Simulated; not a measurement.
# As2Mn2O7, a composed functional: a self-consistent calculation at fixed positions

Program: an electronic-structure code (development build), plane waves with its own PAW datasets. The cell is strained, with displaced atoms. It was generated, and needn't be a real material.

## Input

Lengths are in Å, energies in eV and positions fractional. Keys for the starting density, mixing and convergence are left out.

```yaml
crystal:
  lattice:
    - [3.313266, 4.315736, 0.091102]
    - [3.356811, -4.349281, 0.009761]
    - [0.975407, -0.048757, -4.538301]
  atoms:
    - { symbol: As, position: [0.767477, 0.779651, 0.387598] }
    - { symbol: As, position: [0.232693, 0.224663, 0.590254] }
    - { symbol: Mn, position: [0.706873, 0.329766, 0.000309] }
    - { symbol: Mn, position: [0.312467, 0.688088, 0.0001] }
    - { symbol: O, position: [0.604671, 0.626036, 0.717334] }
    - { symbol: O, position: [0.394618, 0.400371, 0.271785] }
    - { symbol: O, position: [0.995128, 0.988702, 0.511935] }
    - { symbol: O, position: [0.616062, 0.934168, 0.213222] }
    - { symbol: O, position: [0.088607, 0.398235, 0.795886] }
    - { symbol: O, position: [0.395112, 0.083881, 0.774061] }
    - { symbol: O, position: [0.931716, 0.617771, 0.205252] }
kpoints:
  mp_grid: { grid: [4, 4, 4], shift: [0.0, 0.0, 0.5] }
magnetization:
  spin_polarized: false
scf:
  occupations: { method: fermi_dirac }
  lower_state_search: "off"
hamiltonian:
  pseudopotentials: { kind: paw }
  xc: { exchange: rpbe, correlation: pbe }
basis:
  ecutwfc: 420
```

## Result

- Free energy: -21505.5638 eV per cell, -1955.0513 eV per atom (its zero depends on the PAW datasets)
- Energy extrapolated to zero smearing: -21505.3398 eV per cell
- Valence electrons: 102
- k-points at the start of the run: 32
- Spin: not polarised

Electrons near each atom are the smooth valence density's integral over a sphere (radii in Å: As 1.40, Mn 1.40, O 0.95). The spheres may overlap, only waves up to 11 Å⁻¹ are summed, and the values aren't ionic charges.

| Atom | Electrons |
|---|---|
| As 1 | 17.65 |
| As 2 | 17.32 |
| Mn 3 | 14.25 |
| Mn 4 | 14.38 |
| O 5 | 5.82 |
| O 6 | 5.83 |
| O 7 | 6.02 |
| O 8 | 5.98 |
| O 9 | 5.78 |
| O 10 | 5.94 |
| O 11 | 5.82 |

Long-wave Fourier components of the smooth valence density, as its integral over the cell times exp(-iG·r), in electrons:

| h k l | d, Å | Re | Im |
|---|---|---|---|
| 0 1 0 | 5.236 | -8.38 | 1.52 |
| 1 0 0 | 5.206 | -7.67 | 0.34 |
| 0 0 1 | 4.552 | 3.55 | -0.90 |
| 1 -1 0 | 4.332 | 13.5 | 1.03 |
| 0 1 1 | 3.762 | -0.14 | 1.06 |
| 1 0 1 | 3.701 | 5.69 | 0.82 |
| 1 1 0 | 3.271 | -10.1 | 0.00 |
| 1 0 -1 | 3.206 | -27.6 | 1.33 |
| 0 1 -1 | 3.181 | -31.5 | 0.79 |
| 1 -1 -1 | 3.168 | -39.6 | 0.87 |
| 1 -1 1 | 3.108 | -38.3 | -0.24 |
| 1 1 1 | 2.942 | 41.5 | -1.84 |
| 1 -2 0 | 2.648 | 18.6 | -0.45 |
| 2 -1 0 | 2.636 | 13.8 | -1.80 |

This state isn't known to be the ground state.
